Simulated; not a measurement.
# Bi4Cu4S8, RPBE: a self-consistent calculation at fixed positions

Program: an electronic-structure code (development build), plane waves with its own PAW datasets. The cell is a slab in vacuum. It was generated, and needn't be a real material.

## Input

Lengths are in Å, energies in eV and positions fractional. Keys for the starting density, mixing and convergence are left out.

```yaml
crystal:
  lattice:
    - [3.976822, 0.0, 0.0]
    - [-0.036781, -6.387055, 0.0]
    - [0.0, 0.0, 30.81972919]
  atoms:
    - { symbol: Bi, position: [0.251364, 0.230526, 0.35520747] }
    - { symbol: Bi, position: [0.722312, 0.250763, 0.59613085] }
    - { symbol: Bi, position: [0.243924, 0.711821, 0.53372399] }
    - { symbol: Bi, position: [0.740403, 0.776796, 0.29609829] }
    - { symbol: Cu, position: [0.222462, 0.216474, 0.72420264], spin: 1.0 }
    - { symbol: Cu, position: [0.730097, 0.238769, 0.48283217], spin: 1.0 }
    - { symbol: Cu, position: [0.225291, 0.712463, 0.64803653], spin: 1.0 }
    - { symbol: Cu, position: [0.732725, 0.740768, 0.40551227], spin: 1.0 }
    - { symbol: S, position: [0.215652, 0.856879, 0.72158791] }
    - { symbol: S, position: [0.739935, 0.602691, 0.4812181] }
    - { symbol: S, position: [0.239271, 0.355965, 0.64919824] }
    - { symbol: S, position: [0.750264, 0.121004, 0.40715011] }
    - { symbol: S, position: [0.237832, 0.618252, 0.37027189] }
    - { symbol: S, position: [0.725208, 0.847324, 0.61450879] }
    - { symbol: S, position: [0.240035, 0.095639, 0.51975088] }
    - { symbol: S, position: [0.737748, 0.374182, 0.27579736] }
kpoints:
  mp_grid: { grid: [5, 3, 1], shift: [0.0, 0.0, 0.0] }
magnetization:
  spin_polarized: true
scf:
  occupations: { method: fermi_dirac }
hamiltonian:
  pseudopotentials: { kind: paw }
  xc: rpbe
efield:
  axis: 3
  dipole_correction: true
  amplitude: 0.275
basis:
  ecutwfc: 420
```

## Result

- Free energy: -83414.7989 eV per cell, -5213.4249 eV per atom (its zero depends on the PAW datasets)
- Energy extrapolated to zero smearing: -83414.6965 eV per cell
- Valence electrons: 184
- k-points at the start of the run: 8
- Spin: collinear
- Total spin moment of the cell: about 0.8 μB

Electrons near each atom are the smooth valence density's integral over a sphere (radii in Å: Bi 1.40, Cu 1.40, S 1.32). The spheres may overlap, only waves up to 11 Å⁻¹ are summed, and the values aren't ionic charges. The spin moments are the program's own, from other spheres that don't overlap.

| Atom | Electrons | Spin moment, μB |
|---|---|---|
| Bi 1 | 12.70 | 0.00 |
| Bi 2 | 12.67 | 0.00 |
| Bi 3 | 12.72 | 0.00 |
| Bi 4 | 12.58 | 0.00 |
| Cu 5 | 18.11 | 0.10 |
| Cu 6 | 18.40 | 0.00 |
| Cu 7 | 18.49 | 0.09 |
| Cu 8 | 18.39 | 0.00 |
| S 9 | 5.07 | 0.34 |
| S 10 | 5.35 | 0.00 |
| S 11 | 5.35 | 0.01 |
| S 12 | 5.34 | 0.00 |
| S 13 | 5.34 | 0.00 |
| S 14 | 5.28 | 0.03 |
| S 15 | 5.34 | 0.00 |
| S 16 | 5.09 | 0.00 |

Long-wave Fourier components of the smooth valence density, as its integral over the cell times exp(-iG·r), in electrons:

| h k l | d, Å | Re | Im |
|---|---|---|---|
| 0 0 1 | 30.820 | -120 | 7.87 |
| 0 0 2 | 15.410 | 6.12 | -0.47 |
| 0 0 3 | 10.273 | 36.6 | -11.0 |
| 0 0 4 | 7.705 | -5.53 | 8.81 |
| 0 1 0 | 6.387 | -0.12 | 0.25 |
| 0 1 1 | 6.254 | 13.7 | 2.25 |
| 0 1 -1 | 6.254 | -9.93 | -7.44 |
| 0 0 5 | 6.164 | -16.8 | 0.97 |
| 0 1 2 | 5.900 | -4.59 | 1.67 |
| 0 1 -2 | 5.900 | -1.00 | -1.34 |
| 0 1 3 | 5.424 | -13.5 | 6.88 |
| 0 1 -3 | 5.424 | 9.95 | 22.4 |
| 0 0 6 | 5.137 | 4.91 | -1.92 |
| 0 1 4 | 4.917 | 7.08 | -25.5 |

This state isn't known to be the ground state.
